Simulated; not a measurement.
# CoO6FeSr2, a composed functional: a self-consistent calculation at fixed positions

Program: an electronic-structure code (development build), plane waves with its own PAW datasets. The cell is a known structure type with other elements put in, at an estimated volume. It was generated, and needn't be a real material.

## Input

Lengths are in Å, energies in eV and positions fractional. Keys for the starting density, mixing and convergence are left out.

```yaml
crystal:
  lattice:
    - [0.0, 3.91466683, 3.91466683]
    - [3.91466683, 0.0, 3.91466683]
    - [3.91466683, 3.91466683, 0.0]
  atoms:
    - { symbol: Co, position: [0.0, 0.0, 0.0] }
    - { symbol: O, position: [0.75, 0.25, 0.25] }
    - { symbol: O, position: [0.25, 0.75, 0.25] }
    - { symbol: O, position: [0.25, 0.75, 0.75] }
    - { symbol: O, position: [0.75, 0.25, 0.75] }
    - { symbol: O, position: [0.25, 0.25, 0.75] }
    - { symbol: O, position: [0.75, 0.75, 0.25] }
    - { symbol: Fe, position: [0.5, 0.5, 0.5] }
    - { symbol: Sr, position: [0.25, 0.25, 0.25] }
    - { symbol: Sr, position: [0.75, 0.75, 0.75] }
kpoints:
  mp_grid: { grid: [4, 4, 4], shift: [0.0, 0.0, 0.0] }
magnetization:
  spin_polarized: false
scf:
  occupations: { method: fermi_dirac }
  lower_state_search: "off"
hamiltonian:
  pseudopotentials: { kind: paw }
  xc: { exchange: { slater: 0.15, pbe: 0.85 }, correlation: lda }
basis:
  ecutwfc: 420
```

## Result

- Free energy: -20204.4084 eV per cell, -2020.4408 eV per atom (its zero depends on the PAW datasets)
- Energy extrapolated to zero smearing: -20204.1576 eV per cell
- Valence electrons: 89
- k-points at the start of the run: 8
- Spin: not polarised

Electrons near each atom are the smooth valence density's integral over a sphere (radii in Å: Co 1.39, O 0.95, Fe 1.40, Sr 1.40). The spheres may overlap, only waves up to 11 Å⁻¹ are summed, and the values aren't ionic charges.

| Atom | Electrons |
|---|---|
| Co 1 | 17.32 |
| O 2 | 5.63 |
| O 3 | 5.63 |
| O 4 | 5.63 |
| O 5 | 5.63 |
| O 6 | 5.63 |
| O 7 | 5.63 |
| Fe 8 | 16.38 |
| Sr 9 | 8.03 |
| Sr 10 | 8.03 |

Long-wave Fourier components of the smooth valence density, as its integral over the cell times exp(-iG·r), in electrons:

| h k l | d, Å | Re | Im |
|---|---|---|---|
| 0 1 0 | 4.520 | 1.10 | 0.00 |
| 1 0 0 | 4.520 | 1.10 | 0.00 |
| 1 1 1 | 4.520 | 1.10 | 0.00 |
| 0 0 1 | 4.520 | 1.10 | 0.00 |
| 0 1 1 | 3.915 | 24.6 | 0.00 |
| 1 0 1 | 3.915 | 24.6 | 0.00 |
| 1 1 0 | 3.915 | 24.6 | 0.00 |
| 1 1 2 | 2.768 | 22.5 | 0.00 |
| 1 2 1 | 2.768 | 22.5 | 0.00 |
| 1 -1 0 | 2.768 | 22.5 | 0.00 |
| 2 1 1 | 2.768 | 22.5 | 0.00 |
| 0 1 -1 | 2.768 | 22.5 | 0.00 |
| 1 0 -1 | 2.768 | 22.5 | 0.00 |
| 2 2 1 | 2.361 | 1.18 | 0.00 |

This state isn't known to be the ground state.
